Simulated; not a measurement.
# BaMgO6P2, r2SCAN: a self-consistent calculation at fixed positions

Program: an electronic-structure code (development build), plane waves with its own PAW datasets. The cell is a known structure type with other elements put in, then strained and with its atoms displaced. It was generated, and needn't be a real material.

## Input

Lengths are in Å, energies in eV and positions fractional. Keys for the starting density, mixing and convergence are left out.

```yaml
crystal:
  lattice:
    - [5.324546, 0.008543, -0.016905]
    - [-2.654875, 4.744886, -0.043454]
    - [-0.023749, -3.232817, 6.101627]
  atoms:
    - { symbol: Ba, position: [0.492415, 0.996076, 0.494031] }
    - { symbol: Mg, position: [0.001074, 0.997118, 0.998315] }
    - { symbol: O, position: [0.108638, 0.218549, 0.773283] }
    - { symbol: O, position: [0.547714, 0.656108, 0.770439] }
    - { symbol: O, position: [0.114624, 0.660238, 0.770364] }
    - { symbol: O, position: [0.446959, 0.330453, 0.227854] }
    - { symbol: O, position: [0.887122, 0.773898, 0.225937] }
    - { symbol: O, position: [0.889041, 0.338884, 0.225144] }
    - { symbol: P, position: [0.266379, 0.522515, 0.782792] }
    - { symbol: P, position: [0.74646, 0.482654, 0.221304] }
kpoints:
  mp_grid: { grid: [4, 4, 3], shift: [0.5, 0.5, 0.0] }
magnetization:
  spin_polarized: false
scf:
  occupations: { method: cold, width: 0.0553 }
  lower_state_search: "off"
hamiltonian:
  pseudopotentials: { kind: paw }
  xc: r2scan
basis:
  ecutwfc: 500
```

## Result

- Free energy: -12822.3299 eV per cell, -1282.2330 eV per atom (its zero depends on the PAW datasets)
- Energy extrapolated to zero smearing: -12822.3302 eV per cell
- Valence electrons: 66
- k-points at the start of the run: 24
- Spin: not polarised

Electrons near each atom are the smooth valence density's integral over a sphere (radii in Å: Ba 1.40, Mg 1.40, O 0.95, P 1.39). The spheres may overlap, only waves up to 11 Å⁻¹ are summed, and the values aren't ionic charges.

| Atom | Electrons |
|---|---|
| Ba 1 | 7.29 |
| Mg 2 | 8.89 |
| O 3 | 6.02 |
| O 4 | 6.14 |
| O 5 | 6.10 |
| O 6 | 6.04 |
| O 7 | 6.08 |
| O 8 | 6.14 |
| P 9 | 11.31 |
| P 10 | 11.31 |

Long-wave Fourier components of the smooth valence density, as its integral over the cell times exp(-iG·r), in electrons:

| h k l | d, Å | Re | Im |
|---|---|---|---|
| 0 0 1 | 6.066 | 7.84 | -0.15 |
| 0 1 -1 | 4.619 | 8.17 | 0.14 |
| 1 -1 0 | 4.489 | 8.02 | -0.46 |
| 1 0 0 | 4.488 | 8.09 | -0.51 |
| 0 1 0 | 4.172 | -1.26 | 0.20 |
| 1 0 -1 | 4.168 | -1.22 | 0.09 |
| 1 -1 1 | 4.141 | -1.58 | 0.61 |
| 0 1 -2 | 3.321 | 24.7 | -0.20 |
| 1 -1 -1 | 3.239 | 24.6 | -0.51 |
| 1 0 1 | 3.226 | 24.5 | 0.17 |
| 0 0 2 | 3.033 | -18.8 | 0.09 |
| 1 0 -2 | 2.889 | -4.56 | 0.19 |
| 1 -1 2 | 2.871 | -4.37 | 0.02 |
| 0 1 1 | 2.858 | -4.43 | -0.24 |

This state isn't known to be the ground state.
